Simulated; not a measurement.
# Ba2Ti2O6, PBE: a self-consistent calculation at fixed positions

Program: an electronic-structure code (development build), plane waves with its own PAW datasets. The cell matches entry 2100859 of the Crystallography Open Database, at 0.973 times its volume per atom.

## Input

Lengths are in Å, energies in eV and positions fractional. Keys for the starting density, mixing and convergence are left out.

```yaml
crystal:
  lattice:
    - [3.96367498, 3.96367498, 0.0]
    - [3.96367498, -3.96367498, 0.0]
    - [0.0, 0.0, 3.9817106]
  atoms:
    - { symbol: Ba, position: [0.0, 0.0, 0.0] }
    - { symbol: Ba, position: [0.5, 0.5, 0.0] }
    - { symbol: Ti, position: [0.0, 0.5, 0.49] }
    - { symbol: Ti, position: [0.5, 0.0, 0.49] }
    - { symbol: O, position: [0.0, 0.5, 0.019] }
    - { symbol: O, position: [0.5, 0.0, 0.019] }
    - { symbol: O, position: [0.25, 0.25, 0.517] }
    - { symbol: O, position: [0.75, 0.75, 0.517] }
    - { symbol: O, position: [0.25, 0.75, 0.517] }
    - { symbol: O, position: [0.75, 0.25, 0.517] }
kpoints:
  mp_grid: { grid: [3, 3, 5], shift: [0.0, 0.0, 0.5] }
magnetization:
  spin_polarized: true
scf:
  occupations: { method: methfessel_paxton, width: 0.0278 }
hamiltonian:
  pseudopotentials: { kind: paw }
  xc: pbe
basis:
  ecutwfc: 420
```

## Result

- Free energy: -20319.0457 eV per cell, -2031.9046 eV per atom (its zero depends on the PAW datasets)
- Energy extrapolated to zero smearing: -20319.0457 eV per cell
- Valence electrons: 80
- k-points at the start of the run: 9
- Spin: collinear, with every site's spin moment under 0.01 μB

Electrons near each atom are the smooth valence density's integral over a sphere (radii in Å: Ba 1.40, Ti 1.40, O 0.95). The spheres may overlap, only waves up to 11 Å⁻¹ are summed, and the values aren't ionic charges.

| Atom | Electrons |
|---|---|
| Ba 1 | 7.47 |
| Ba 2 | 7.47 |
| Ti 3 | 11.88 |
| Ti 4 | 11.88 |
| O 5 | 5.73 |
| O 6 | 5.73 |
| O 7 | 5.72 |
| O 8 | 5.72 |
| O 9 | 5.72 |
| O 10 | 5.72 |

Long-wave Fourier components of the smooth valence density, as its integral over the cell times exp(-iG·r), in electrons:

| h k l | d, Å | Re | Im |
|---|---|---|---|
| 0 0 1 | 3.982 | -17.0 | -0.14 |
| 1 1 0 | 3.964 | -17.0 | 0.00 |
| 1 -1 0 | 3.964 | -17.0 | 0.00 |
| 1 1 1 | 2.809 | 11.0 | 1.93 |
| 1 1 -1 | 2.809 | 11.0 | -1.93 |
| 1 -1 1 | 2.809 | 11.0 | 1.93 |
| 1 -1 -1 | 2.809 | 11.0 | -1.93 |
| 0 2 0 | 2.803 | 10.9 | 0.00 |
| 2 0 0 | 2.803 | 10.9 | 0.00 |
| 0 2 1 | 2.292 | 13.8 | -3.14 |
| 0 2 -1 | 2.292 | 13.8 | 3.14 |
| 2 0 1 | 2.292 | 13.8 | -3.14 |
| 2 0 -1 | 2.292 | 13.8 | 3.14 |
| 0 0 2 | 1.991 | 28.9 | -2.87 |

This state isn't known to be the ground state.
